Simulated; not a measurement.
# O6LaMoBa2, r2SCAN: a self-consistent calculation at fixed positions

Program: an electronic-structure code (development build), plane waves with its own PAW datasets. The cell is disordered. It was generated, and needn't be a real material.

## Input

Lengths are in Å, energies in eV and positions fractional. Keys for the starting density, mixing and convergence are left out.

```yaml
crystal:
  lattice:
    - [6.380881, 0.355126, -0.294614]
    - [-0.103078, 5.313775, 0.547612]
    - [-0.260519, 0.855656, 5.109209]
  atoms:
    - { symbol: O, position: [0.251222, 0.559327, 0.178662] }
    - { symbol: O, position: [0.807248, 0.815206, 0.272536] }
    - { symbol: O, position: [0.28167, 0.931682, 0.746541] }
    - { symbol: O, position: [0.601557, 0.53126, 0.410914] }
    - { symbol: La, position: [0.959739, 0.669505, 0.760428] }
    - { symbol: Mo, position: [0.67229, 0.119369, 0.815463] }
    - { symbol: O, position: [0.559792, 0.663938, 0.668545] }
    - { symbol: O, position: [0.100125, 0.819103, 0.20561] }
    - { symbol: Ba, position: [0.936239, 0.271682, 0.352134] }
    - { symbol: Ba, position: [0.428848, 0.071661, 0.287513] }
kpoints:
  mp_grid: { grid: [3, 4, 4], shift: [0.0, 0.0, 0.0] }
magnetization:
  spin_polarized: false
scf:
  occupations: { method: fermi_dirac }
  lower_state_search: "off"
hamiltonian:
  pseudopotentials: { kind: paw }
  xc: r2scan
basis:
  ecutwfc: 500
```

## Result

- Free energy: -26561.7975 eV per cell, -2656.1797 eV per atom (its zero depends on the PAW datasets)
- Energy extrapolated to zero smearing: -26561.6688 eV per cell
- Valence electrons: 81
- k-points at the start of the run: 26
- Spin: not polarised

Electrons near each atom are the smooth valence density's integral over a sphere (radii in Å: O 0.95, La 1.40, Mo 1.40, Ba 1.40). The spheres may overlap, only waves up to 11 Å⁻¹ are summed, and the values aren't ionic charges.

| Atom | Electrons |
|---|---|
| O 1 | 5.48 |
| O 2 | 5.52 |
| O 3 | 5.49 |
| O 4 | 5.45 |
| La 5 | 8.22 |
| Mo 6 | 12.34 |
| O 7 | 5.42 |
| O 8 | 5.46 |
| Ba 9 | 7.54 |
| Ba 10 | 7.49 |

Long-wave Fourier components of the smooth valence density, as its integral over the cell times exp(-iG·r), in electrons:

| h k l | d, Å | Re | Im |
|---|---|---|---|
| 1 0 0 | 6.364 | -1.81 | 8.47 |
| 0 1 0 | 5.142 | 6.08 | 9.47 |
| 0 0 1 | 4.976 | -4.78 | -2.25 |
| 0 1 1 | 4.184 | 5.21 | 4.85 |
| 1 0 -1 | 4.121 | 11.2 | 1.96 |
| 1 1 0 | 4.115 | 2.76 | 5.73 |
| 1 -1 0 | 3.894 | -8.47 | -5.09 |
| 1 0 1 | 3.745 | -3.74 | -10.6 |
| 1 -1 -1 | 3.557 | -10.8 | 9.08 |
| 1 1 1 | 3.439 | 2.37 | 13.5 |
| 2 0 0 | 3.182 | -2.28 | -5.43 |
| 0 1 -1 | 3.173 | 3.47 | -6.14 |
| 1 1 -1 | 2.957 | -2.75 | 11.8 |
| 2 0 -1 | 2.809 | -11.6 | -0.52 |

This state isn't known to be the ground state.
